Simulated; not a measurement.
# Se12Sn12, r2SCAN: a self-consistent calculation at fixed positions

Program: an electronic-structure code (development build), plane waves with its own PAW datasets. The cell is a slab in vacuum. It was generated, and needn't be a real material.

## Input

Lengths are in Å, energies in eV and positions fractional. Keys for the starting density, mixing and convergence are left out.

```yaml
crystal:
  lattice:
    - [4.525331, 0.0, 0.0]
    - [-1.260675, 11.489767, 0.0]
    - [0.0, 0.0, 24.96212]
  atoms:
    - { symbol: Se, position: [0.076074, 0.354927, 0.123182] }
    - { symbol: Se, position: [0.074219, 0.304339, 0.283828] }
    - { symbol: Se, position: [0.110727, 0.311573, 0.45742] }
    - { symbol: Se, position: [0.528907, 0.141917, 0.056177] }
    - { symbol: Se, position: [0.550512, 0.117206, 0.200065] }
    - { symbol: Se, position: [0.548238, 0.107069, 0.364705] }
    - { symbol: Se, position: [0.500713, 0.832613, 0.130416] }
    - { symbol: Se, position: [0.606757, 0.849812, 0.281085] }
    - { symbol: Se, position: [0.580166, 0.829962, 0.449949] }
    - { symbol: Se, position: [0.992701, 0.628387, 0.041243] }
    - { symbol: Se, position: [0.052589, 0.647084, 0.200726] }
    - { symbol: Se, position: [0.065998, 0.603644, 0.370083] }
    - { symbol: Sn, position: [0.139253, 0.10778, 0.116795] }
    - { symbol: Sn, position: [0.178034, 0.096392, 0.284271] }
    - { symbol: Sn, position: [0.216797, 0.104601, 0.454299] }
    - { symbol: Sn, position: [0.54415, 0.368118, 0.035004] }
    - { symbol: Sn, position: [0.669878, 0.364881, 0.199887] }
    - { symbol: Sn, position: [0.642603, 0.34223, 0.364201] }
    - { symbol: Sn, position: [0.366764, 0.612891, 0.109727] }
    - { symbol: Sn, position: [0.436998, 0.612225, 0.281924] }
    - { symbol: Sn, position: [0.549584, 0.59124, 0.456099] }
    - { symbol: Sn, position: [0.890571, 0.884426, 0.040136] }
    - { symbol: Sn, position: [0.925272, 0.86185, 0.200584] }
    - { symbol: Sn, position: [0.947656, 0.839796, 0.352912] }
kpoints:
  mp_grid: { grid: [4, 2, 1], shift: [0.0, 0.5, 0.0] }
magnetization:
  spin_polarized: false
scf:
  occupations: { method: fermi_dirac }
  lower_state_search: "off"
hamiltonian:
  pseudopotentials: { kind: paw }
  xc: r2scan
basis:
  ecutwfc: 500
```

## Result

- Free energy: -138203.9392 eV per cell, -5758.4975 eV per atom (its zero depends on the PAW datasets)
- Energy extrapolated to zero smearing: -138203.8974 eV per cell
- Valence electrons: 360
- k-points at the start of the run: 4
- Spin: not polarised

Electrons near each atom are the smooth valence density's integral over a sphere (radii in Å: Se 1.40, Sn 1.40). The spheres may overlap, only waves up to 11 Å⁻¹ are summed, and the values aren't ionic charges.

| Atom | Electrons |
|---|---|
| Se 1 | 15.00 |
| Se 2 | 15.10 |
| Se 3 | 14.97 |
| Se 4 | 15.22 |
| Se 5 | 15.03 |
| Se 6 | 15.11 |
| Se 7 | 15.10 |
| Se 8 | 15.32 |
| Se 9 | 14.86 |
| Se 10 | 15.04 |
| Se 11 | 15.10 |
| Se 12 | 14.95 |
| Sn 13 | 12.24 |
| Sn 14 | 12.25 |
| Sn 15 | 12.10 |
| Sn 16 | 11.95 |
| Sn 17 | 12.01 |
| Sn 18 | 12.00 |
| Sn 19 | 12.28 |
| Sn 20 | 12.07 |
| Sn 21 | 11.93 |
| Sn 22 | 11.93 |
| Sn 23 | 12.31 |
| Sn 24 | 12.19 |

Long-wave Fourier components of the smooth valence density, as its integral over the cell times exp(-iG·r), in electrons:

| h k l | d, Å | Re | Im |
|---|---|---|---|
| 0 0 1 | 24.962 | 10.6 | -234 |
| 0 0 2 | 12.481 | -7.42 | -9.78 |
| 0 1 0 | 11.490 | 5.77 | -0.94 |
| 0 1 1 | 10.437 | -1.00 | -5.28 |
| 0 1 -1 | 10.437 | -3.67 | 10.9 |
| 0 1 2 | 8.453 | -8.33 | -4.03 |
| 0 1 -2 | 8.453 | -11.6 | -5.69 |
| 0 0 3 | 8.321 | -0.48 | -76.0 |
| 0 1 3 | 6.739 | -5.54 | 5.19 |
| 0 1 -3 | 6.739 | 3.73 | -6.55 |
| 0 0 4 | 6.240 | -3.64 | -7.14 |
| 0 2 0 | 5.745 | -37.8 | -12.8 |
| 0 2 1 | 5.598 | -3.44 | 25.3 |
| 0 2 -1 | 5.598 | 11.6 | -26.4 |

This state isn't known to be the ground state.
